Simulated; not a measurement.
# Ta2O5, r2SCAN with spin-orbit coupling: a self-consistent calculation at fixed positions

Program: an electronic-structure code (development build), plane waves with its own PAW datasets. The cell is strained, with displaced atoms. It was generated, and needn't be a real material.

## Input

Lengths are in Å, energies in eV and positions fractional. Keys for the starting density, mixing and convergence are left out.

```yaml
crystal:
  lattice:
    - [2.72679348, 2.42272349, -0.00340623]
    - [2.68908204, -2.38078997, -0.0002514]
    - [1.89882693, 0.01840511, -5.83685549]
  atoms:
    - { symbol: Ta, position: [0.22539222, 0.23412304, 0.72745157] }
    - { symbol: Ta, position: [0.77756339, 0.76159891, 0.26427559] }
    - { symbol: O, position: [0.34422381, 0.06131171, 0.05912606] }
    - { symbol: O, position: [0.97184497, 0.64235164, 0.93946035] }
    - { symbol: O, position: [0.76605258, 0.39401907, 0.66949275] }
    - { symbol: O, position: [0.56763754, 0.23152781, 0.33552775] }
    - { symbol: O, position: [0.1745962, 0.78451182, 0.52438192] }
kpoints:
  mp_grid: { grid: [5, 5, 3], shift: [0.0, 0.5, 0.5] }
magnetization:
  noncollinear: true
  spin_orbit: true
scf:
  occupations: { method: fermi_dirac }
hamiltonian:
  pseudopotentials: { kind: paw_fr }
  xc: r2scan
basis:
  ecutwfc: 500
```

## Result

- Free energy: -22686.1098 eV per cell, -3240.8728 eV per atom (its zero depends on the PAW datasets)
- Energy extrapolated to zero smearing: -22686.1092 eV per cell
- Valence electrons: 56
- k-points at the start of the run: 38
- Spin: spinor wavefunctions, with every site's spin moment under 0.01 μB

Electrons near each atom are the smooth valence density's integral over a sphere (radii in Å: Ta 1.40, O 0.95). The spheres may overlap, only waves up to 11 Å⁻¹ are summed, and the values aren't ionic charges.

| Atom | Electrons |
|---|---|
| Ta 1 | 11.56 |
| Ta 2 | 11.18 |
| O 3 | 5.67 |
| O 4 | 5.71 |
| O 5 | 5.92 |
| O 6 | 5.86 |
| O 7 | 5.74 |

Long-wave Fourier components of the smooth valence density, as its integral over the cell times exp(-iG·r), in electrons:

| h k l | d, Å | Re | Im |
|---|---|---|---|
| 0 0 1 | 5.836 | -2.96 | 0.96 |
| 1 0 0 | 3.538 | 2.77 | -0.69 |
| 0 1 0 | 3.487 | 0.50 | -1.13 |
| 1 0 1 | 3.361 | 11.8 | 5.47 |
| 0 1 1 | 3.314 | 11.4 | -4.73 |
| 0 0 2 | 2.918 | -5.67 | -1.81 |
| 1 0 -1 | 2.774 | -6.89 | -7.98 |
| 0 1 -1 | 2.751 | -6.16 | 6.84 |
| 1 1 1 | 2.682 | -3.51 | 0.67 |
| 1 1 0 | 2.574 | -9.20 | 1.80 |
| 1 0 2 | 2.533 | -1.51 | -8.43 |
| 0 1 2 | 2.511 | -0.74 | 6.64 |
| 1 -1 0 | 2.401 | -0.50 | -15.6 |
| 1 1 2 | 2.320 | -2.80 | -0.04 |

This state isn't known to be the ground state.
